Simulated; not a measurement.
# As8Sr6, BLYP: a self-consistent calculation at fixed positions

Program: an electronic-structure code (development build), plane waves with its own PAW datasets. The cell is strained, with displaced atoms. It was generated, and needn't be a real material.

## Input

Lengths are in Å, energies in eV and positions fractional. Keys for the starting density, mixing and convergence are left out.

```yaml
crystal:
  lattice:
    - [-7.286765, 0.111937, 3.179203]
    - [-0.084881, 0.20657, 6.147413]
    - [-0.052871, 9.089392, 3.383216]
  atoms:
    - { symbol: As, position: [0.828051, 0.848049, 0.98576] }
    - { symbol: As, position: [0.137706, 0.668301, 0.989723] }
    - { symbol: As, position: [0.655014, 0.968049, 0.508184] }
    - { symbol: As, position: [0.326122, 0.086979, 0.505838] }
    - { symbol: As, position: [0.32795, 0.400496, 0.840828] }
    - { symbol: As, position: [0.701016, 0.534429, 0.12896] }
    - { symbol: As, position: [0.193263, 0.020563, 0.346808] }
    - { symbol: As, position: [0.818915, 0.439399, 0.648589] }
    - { symbol: Sr, position: [0.977835, 0.24111, 0.014451] }
    - { symbol: Sr, position: [0.503, 0.486509, 0.509236] }
    - { symbol: Sr, position: [0.501813, 0.126493, 0.15487] }
    - { symbol: Sr, position: [0.493533, 0.791903, 0.84697] }
    - { symbol: Sr, position: [0.986172, 0.888678, 0.687931] }
    - { symbol: Sr, position: [0.979975, 0.59338, 0.303835] }
kpoints:
  mp_grid: { grid: [3, 4, 2], shift: [0.5, 0.0, 0.0] }
magnetization:
  spin_polarized: false
scf:
  occupations: { method: fermi_dirac }
  lower_state_search: "off"
hamiltonian:
  pseudopotentials: { kind: paw }
  xc: blyp
basis:
  ecutwfc: 420
```

## Result

- Free energy: -60284.1908 eV per cell, -4306.0136 eV per atom (its zero depends on the PAW datasets)
- Energy extrapolated to zero smearing: -60284.1797 eV per cell
- Valence electrons: 180
- k-points at the start of the run: 14
- Spin: not polarised

Electrons near each atom are the smooth valence density's integral over a sphere (radii in Å: As 1.40, Sr 1.40). The spheres may overlap, only waves up to 11 Å⁻¹ are summed, and the values aren't ionic charges.

| Atom | Electrons |
|---|---|
| As 1 | 14.42 |
| As 2 | 14.40 |
| As 3 | 14.10 |
| As 4 | 14.30 |
| As 5 | 14.13 |
| As 6 | 14.30 |
| As 7 | 14.30 |
| As 8 | 14.03 |
| Sr 9 | 8.15 |
| Sr 10 | 8.10 |
| Sr 11 | 8.07 |
| Sr 12 | 8.06 |
| Sr 13 | 8.12 |
| Sr 14 | 8.07 |

Long-wave Fourier components of the smooth valence density, as the integral over the cell of the density times exp(-iG·r), in electrons:

| h k l | d, Å | Re | Im |
|---|---|---|---|
| 0 0 1 | 8.971 | 4.53 | 4.45 |
| 1 0 0 | 7.242 | 1.13 | 4.25 |
| 1 0 1 | 5.638 | 16.4 | 2.58 |
| 1 0 -1 | 5.633 | 17.8 | 7.20 |
| 1 1 1 | 5.541 | -6.51 | 30.9 |
| 0 1 1 | 5.435 | -27.9 | 8.09 |
| 1 1 0 | 5.341 | -19.4 | -0.02 |
| 0 1 0 | 5.248 | 1.90 | 8.91 |
| 0 0 2 | 4.485 | 33.8 | -2.25 |
| 1 1 2 | 4.266 | -25.5 | 13.7 |
| 0 1 2 | 4.216 | 11.8 | 23.0 |
| 1 1 -1 | 4.004 | 21.9 | 15.3 |
| 0 1 -1 | 3.965 | -23.4 | 28.3 |
| 1 0 2 | 3.815 | 36.5 | 4.88 |

This state isn't known to be the ground state.
